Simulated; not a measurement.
# F6WCs, HSE06: a self-consistent calculation at fixed positions

Program: an electronic-structure code (development build), plane waves with its own PAW datasets. The cell is a known structure type with other elements put in, at an estimated volume. It was generated, and needn't be a real material.

## Input

Lengths are in Å, energies in eV and positions fractional. Keys for the starting density, mixing and convergence are left out.

```yaml
crystal:
  lattice:
    - [3.952682, 2.282086, 2.731423]
    - [-3.952682, 2.282086, 2.731423]
    - [0.0, -4.564163, 2.731423]
  atoms:
    - { symbol: F, position: [0.1926, 0.9201, 0.2905] }
    - { symbol: F, position: [0.2905, 0.1926, 0.9201] }
    - { symbol: F, position: [0.9201, 0.2905, 0.1926] }
    - { symbol: F, position: [0.8074, 0.0799, 0.7095] }
    - { symbol: F, position: [0.7095, 0.8074, 0.0799] }
    - { symbol: F, position: [0.0799, 0.7095, 0.8074] }
    - { symbol: W, position: [0.0, 0.0, 0.0] }
    - { symbol: Cs, position: [0.5, 0.5, 0.5] }
kpoints:
  mp_grid: { grid: [2, 2, 2], shift: [0, 0, 0] }
magnetization:
  spin_polarized: false
scf:
  occupations: { method: fermi_dirac, width: 0.024 }
hamiltonian:
  pseudopotentials: { kind: paw }
  xc: hse06
basis:
  ecutwfc: 420
```

## Result

The hybrid ran on the mesh above. Its free energy and density were then corrected to a 4×4×4 mesh, by adding the change that a PBE run showed between the two meshes.

- Free energy: -20914.8850 eV per cell, -2614.3606 eV per atom (its zero depends on the PAW datasets)
- Valence electrons: 65
- k-points at the start of the run: 4
- Spin: not polarised

Electrons near each atom are the smooth valence density's integral over a sphere (radii in Å: F 0.96, W 1.40, Cs 1.40). The spheres may overlap, only waves up to 11 Å⁻¹ are summed, and the values aren't ionic charges.

| Atom | Electrons |
|---|---|
| F 1 | 6.79 |
| F 2 | 6.79 |
| F 3 | 6.79 |
| F 4 | 6.79 |
| F 5 | 6.79 |
| F 6 | 6.79 |
| W 7 | 13.61 |
| Cs 8 | 6.70 |

Long-wave Fourier components of the smooth valence density, as its integral over the cell times exp(-iG·r), in electrons:

| h k l | d, Å | Re | Im |
|---|---|---|---|
| 0 0 1 | 5.254 | 17.3 | 0.00 |
| 0 1 0 | 5.254 | 17.3 | 0.00 |
| 1 0 0 | 5.254 | 17.3 | 0.00 |
| 0 1 -1 | 3.953 | 13.5 | 0.00 |
| 1 0 -1 | 3.953 | 13.5 | 0.00 |
| 1 -1 0 | 3.953 | 13.5 | 0.00 |
| 1 0 1 | 3.516 | 12.2 | 0.00 |
| 1 1 0 | 3.516 | 12.2 | 0.00 |
| 0 1 1 | 3.516 | 12.2 | 0.00 |
| 1 1 -1 | 3.159 | 9.87 | 0.00 |
| 1 -1 1 | 3.159 | 9.87 | 0.00 |
| 1 -1 -1 | 3.159 | 9.87 | 0.00 |
| 1 1 1 | 2.731 | -21.8 | 0.00 |
| 0 0 2 | 2.627 | -2.83 | 0.00 |

This state isn't known to be the ground state.
